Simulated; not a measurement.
# Yb4Ge4Ag4, a composed functional: a self-consistent calculation at fixed positions

Program: an electronic-structure code (development build), plane waves with its own PAW datasets. The cell is a slab in vacuum. It was generated, and needn't be a real material.

## Input

Lengths are in Å, energies in eV and positions fractional. Keys for the starting density, mixing and convergence are left out.

```yaml
crystal:
  lattice:
    - [4.278841, 0.0, 0.0]
    - [-0.036205, 7.769759, 0.0]
    - [0.0, 0.0, 23.26257528]
  atoms:
    - { symbol: Yb, position: [0.252379, 0.708702, 0.53037757] }
    - { symbol: Yb, position: [0.745979, 0.19807, 0.36539377] }
    - { symbol: Yb, position: [0.257528, 0.799351, 0.37880126] }
    - { symbol: Yb, position: [0.741097, 0.314662, 0.52362106] }
    - { symbol: Ge, position: [0.264978, 0.394546, 0.60778924] }
    - { symbol: Ge, position: [0.761068, 0.897646, 0.60169923] }
    - { symbol: Ge, position: [0.26192, 0.122457, 0.45406583] }
    - { symbol: Ge, position: [0.769169, 0.612726, 0.44479091] }
    - { symbol: Ag, position: [0.268207, 0.068249, 0.57168062] }
    - { symbol: Ag, position: [0.774942, 0.566472, 0.63460623] }
    - { symbol: Ag, position: [0.248002, 0.444254, 0.41821233] }
    - { symbol: Ag, position: [0.768167, 0.94456, 0.4827855] }
kpoints:
  mp_grid: { grid: [4, 3, 1], shift: [0.0, 0.5, 0.0] }
magnetization:
  spin_polarized: false
scf:
  occupations: { method: methfessel_paxton, width: 0.0688 }
  lower_state_search: standard
hamiltonian:
  pseudopotentials: { kind: paw }
  xc: { exchange: r2scan, correlation: pbe }
efield:
  axis: 3
  dipole_correction: true
  amplitude: 0.171
basis:
  ecutwfc: 500
```

## Result

- Free energy: -102837.7603 eV per cell, -8569.8134 eV per atom (its zero depends on the PAW datasets)
- Energy extrapolated to zero smearing: -102837.7609 eV per cell
- Valence electrons: 228
- k-points at the start of the run: 7
- Spin: not polarised

Electrons near each atom are the smooth valence density's integral over a sphere (radii in Å: Yb 1.40, Ge 1.40, Ag 1.40). The spheres may overlap, only waves up to 11 Å⁻¹ are summed, and the values aren't ionic charges.

| Atom | Electrons |
|---|---|
| Yb 1 | 22.05 |
| Yb 2 | 21.97 |
| Yb 3 | 21.99 |
| Yb 4 | 22.04 |
| Ge 5 | 12.93 |
| Ge 6 | 12.83 |
| Ge 7 | 13.13 |
| Ge 8 | 13.16 |
| Ag 9 | 18.22 |
| Ag 10 | 18.05 |
| Ag 11 | 18.26 |
| Ag 12 | 18.24 |

Long-wave Fourier components of the smooth valence density, as its integral over the cell times exp(-iG·r), in electrons:

| h k l | d, Å | Re | Im |
|---|---|---|---|
| 0 0 1 | 23.263 | -193 | -6.86 |
| 0 0 2 | 11.631 | 108 | 7.62 |
| 0 1 0 | 7.770 | -0.99 | 0.12 |
| 0 0 3 | 7.754 | -17.6 | -1.25 |
| 0 1 1 | 7.370 | -7.11 | -11.0 |
| 0 1 -1 | 7.370 | 4.79 | 10.2 |
| 0 1 2 | 6.461 | 12.2 | 10.6 |
| 0 1 -2 | 6.461 | 0.11 | -9.09 |
| 0 0 4 | 5.816 | -36.0 | -8.04 |
| 0 1 3 | 5.489 | -10.1 | 3.08 |
| 0 1 -3 | 5.489 | -10.8 | -4.05 |
| 0 1 4 | 4.656 | 3.36 | -20.0 |
| 0 1 -4 | 4.656 | 19.0 | 19.3 |
| 0 0 5 | 4.652 | 39.8 | 14.4 |

This state isn't known to be the ground state.
